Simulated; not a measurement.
# Tl3Y3Mg3Cd6Se6, PBE: a self-consistent calculation at fixed positions

Program: an electronic-structure code (development build), plane waves with its own PAW datasets. The cell is a stack of two films. It was generated, and needn't be a real material.

## Input

Lengths are in Å, energies in eV and positions fractional. Keys for the starting density, mixing and convergence are left out.

```yaml
crystal:
  lattice:
    - [4.42754, -0.116882, 0.025824]
    - [-0.190755, 7.424589, 0.14926]
    - [0.105452, 0.373467, 18.08589]
  atoms:
    - { symbol: Tl, position: [0.781248, 0.837393, 0.174368] }
    - { symbol: Tl, position: [0.769246, 0.307348, 0.299225] }
    - { symbol: "Y", position: [0.281841, 0.096761, 0.212734] }
    - { symbol: "Y", position: [0.288434, 0.769739, 0.049291] }
    - { symbol: "Y", position: [0.2638, 0.607368, 0.265736] }
    - { symbol: Tl, position: [0.314118, 0.335135, 0.060851] }
    - { symbol: Mg, position: [0.746161, 0.933817, 0.339193] }
    - { symbol: Mg, position: [0.768057, 0.082001, 0.043554] }
    - { symbol: Mg, position: [0.771194, 0.440328, 0.147383] }
    - { symbol: Cd, position: [0.245659, 0.865104, 0.476255] }
    - { symbol: Cd, position: [0.718357, 0.869603, 0.663661] }
    - { symbol: Cd, position: [0.212956, 0.856367, 0.854394] }
    - { symbol: Cd, position: [0.780732, 0.373812, 0.530021] }
    - { symbol: Cd, position: [0.234853, 0.352611, 0.718433] }
    - { symbol: Cd, position: [0.761529, 0.360913, 0.908788] }
    - { symbol: Se, position: [0.242786, 0.245039, 0.475769] }
    - { symbol: Se, position: [0.743228, 0.236631, 0.659694] }
    - { symbol: Se, position: [0.238373, 0.236005, 0.860145] }
    - { symbol: Se, position: [0.741566, 0.731492, 0.533546] }
    - { symbol: Se, position: [0.220041, 0.751562, 0.728368] }
    - { symbol: Se, position: [0.752347, 0.761692, 0.920855] }
kpoints:
  mp_grid: { grid: [4, 3, 1], shift: [0.5, 0.5, 0.5] }
magnetization:
  spin_polarized: false
scf:
  occupations: { method: gaussian, width: 0.0575 }
  lower_state_search: "off"
hamiltonian:
  pseudopotentials: { kind: paw }
  xc: pbe
basis:
  ecutwfc: 420
```

## Result

- Free energy: -133996.6312 eV per cell, -6380.7920 eV per atom (its zero depends on the PAW datasets)
- Energy extrapolated to zero smearing: -133996.6225 eV per cell
- Valence electrons: 318
- k-points at the start of the run: 6
- Spin: not polarised

Electrons near each atom are the smooth valence density's integral over a sphere (radii in Å: Tl 1.40, Y 1.40, Mg 1.40, Cd 1.40, Se 1.40). The spheres may overlap, only waves up to 11 Å⁻¹ are summed, and the values aren't ionic charges.

| Atom | Electrons |
|---|---|
| Tl 1 | 11.53 |
| Tl 2 | 11.41 |
| Y 3 | 8.86 |
| Y 4 | 8.77 |
| Y 5 | 8.77 |
| Tl 6 | 11.43 |
| Mg 7 | 8.80 |
| Mg 8 | 8.92 |
| Mg 9 | 9.01 |
| Cd 10 | 18.67 |
| Cd 11 | 18.74 |
| Cd 12 | 18.85 |
| Cd 13 | 18.82 |
| Cd 14 | 18.70 |
| Cd 15 | 18.70 |
| Se 16 | 14.97 |
| Se 17 | 15.11 |
| Se 18 | 15.07 |
| Se 19 | 15.08 |
| Se 20 | 15.11 |
| Se 21 | 15.07 |

Long-wave Fourier components of the smooth valence density, as its integral over the cell times exp(-iG·r), in electrons:

| h k l | d, Å | Re | Im |
|---|---|---|---|
| 0 0 1 | 18.074 | -6.56 | 41.5 |
| 0 0 2 | 9.037 | 7.92 | -6.70 |
| 0 1 0 | 7.412 | 8.37 | -5.71 |
| 0 1 1 | 6.959 | -6.25 | -2.53 |
| 0 1 -1 | 6.761 | -1.96 | 0.83 |
| 0 0 3 | 6.024 | -27.5 | 20.2 |
| 0 1 2 | 5.850 | -3.28 | 5.03 |
| 0 1 -2 | 5.619 | -2.28 | -8.03 |
| 0 1 3 | 4.772 | 2.15 | -17.8 |
| 0 1 -3 | 4.583 | 4.76 | 2.47 |
| 0 0 4 | 4.518 | 13.4 | 26.7 |
| 1 0 0 | 4.423 | 6.99 | 12.7 |
| 1 0 1 | 4.309 | 13.1 | -2.72 |
| 1 0 -1 | 4.283 | -15.7 | -14.1 |

This state isn't known to be the ground state.
